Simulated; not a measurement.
# AsScHg2O4, a composed functional: a self-consistent calculation at fixed positions

Program: an electronic-structure code (development build), plane waves with its own PAW datasets. The cell is a stack of two films. It was generated, and needn't be a real material.

## Input

Lengths are in Å, energies in eV and positions fractional. Keys for the starting density, mixing and convergence are left out.

```yaml
crystal:
  lattice:
    - [3.782773, -0.030823, 0.017435]
    - [1.321419, 3.408902, 0.020144]
    - [0.047594, 0.041349, 10.332425]
  atoms:
    - { symbol: As, position: [0.562459, 0.622735, 0.076552] }
    - { symbol: Sc, position: [0.226335, 0.301043, 0.237036] }
    - { symbol: Hg, position: [0.625419, 0.89653, 0.584214] }
    - { symbol: Hg, position: [0.38165, 0.195764, 0.916873] }
    - { symbol: O, position: [0.191152, 0.538141, 0.417223] }
    - { symbol: O, position: [0.966958, 0.751263, 0.735777] }
    - { symbol: O, position: [0.272841, 0.117722, 0.439027] }
    - { symbol: O, position: [0.964118, 0.367499, 0.752118] }
kpoints:
  mp_grid: { grid: [5, 5, 2], shift: [0.0, 0.0, 0.5] }
magnetization:
  spin_polarized: false
scf:
  occupations: { method: fermi_dirac }
  lower_state_search: "off"
hamiltonian:
  pseudopotentials: { kind: paw }
  xc:
    exchange: { pbe: { weight: 1.0, kappa: 1.237, mu: 0.2261 } }
    correlation: pbesol
basis:
  ecutwfc: 420
```

## Result

- Free energy: -36990.0274 eV per cell, -4623.7534 eV per atom (its zero depends on the PAW datasets)
- Energy extrapolated to zero smearing: -36990.0044 eV per cell
- Valence electrons: 90
- k-points at the start of the run: 25
- Spin: not polarised

Electrons near each atom are the smooth valence density's integral over a sphere (radii in Å: As 1.40, Sc 1.40, Hg 1.40, O 0.95). The spheres may overlap, only waves up to 11 Å⁻¹ are summed, and the values aren't ionic charges.

| Atom | Electrons |
|---|---|
| As 1 | 14.26 |
| Sc 2 | 9.67 |
| Hg 3 | 18.76 |
| Hg 4 | 18.59 |
| O 5 | 5.66 |
| O 6 | 5.73 |
| O 7 | 5.72 |
| O 8 | 5.68 |

Long-wave Fourier components of the smooth valence density, as its integral over the cell times exp(-iG·r), in electrons:

| h k l | d, Å | Re | Im |
|---|---|---|---|
| 0 0 1 | 10.332 | 2.79 | 8.81 |
| 0 0 2 | 5.166 | 11.4 | -4.59 |
| 1 0 0 | 3.538 | -19.1 | -9.57 |
| 0 0 3 | 3.444 | -0.99 | 5.04 |
| 0 1 0 | 3.420 | 1.30 | -4.39 |
| 1 0 1 | 3.353 | -21.5 | -2.85 |
| 1 0 -1 | 3.341 | 0.66 | -7.44 |
| 0 1 1 | 3.254 | -13.9 | 0.90 |
| 0 1 -1 | 3.238 | -9.17 | -21.6 |
| 1 1 0 | 3.058 | -32.8 | 1.40 |
| 1 1 1 | 2.942 | 1.46 | -14.7 |
| 1 0 2 | 2.927 | 0.54 | 8.91 |
| 1 1 -1 | 2.923 | 13.7 | 2.49 |
| 1 0 -2 | 2.911 | -45.7 | -5.84 |

This state isn't known to be the ground state.
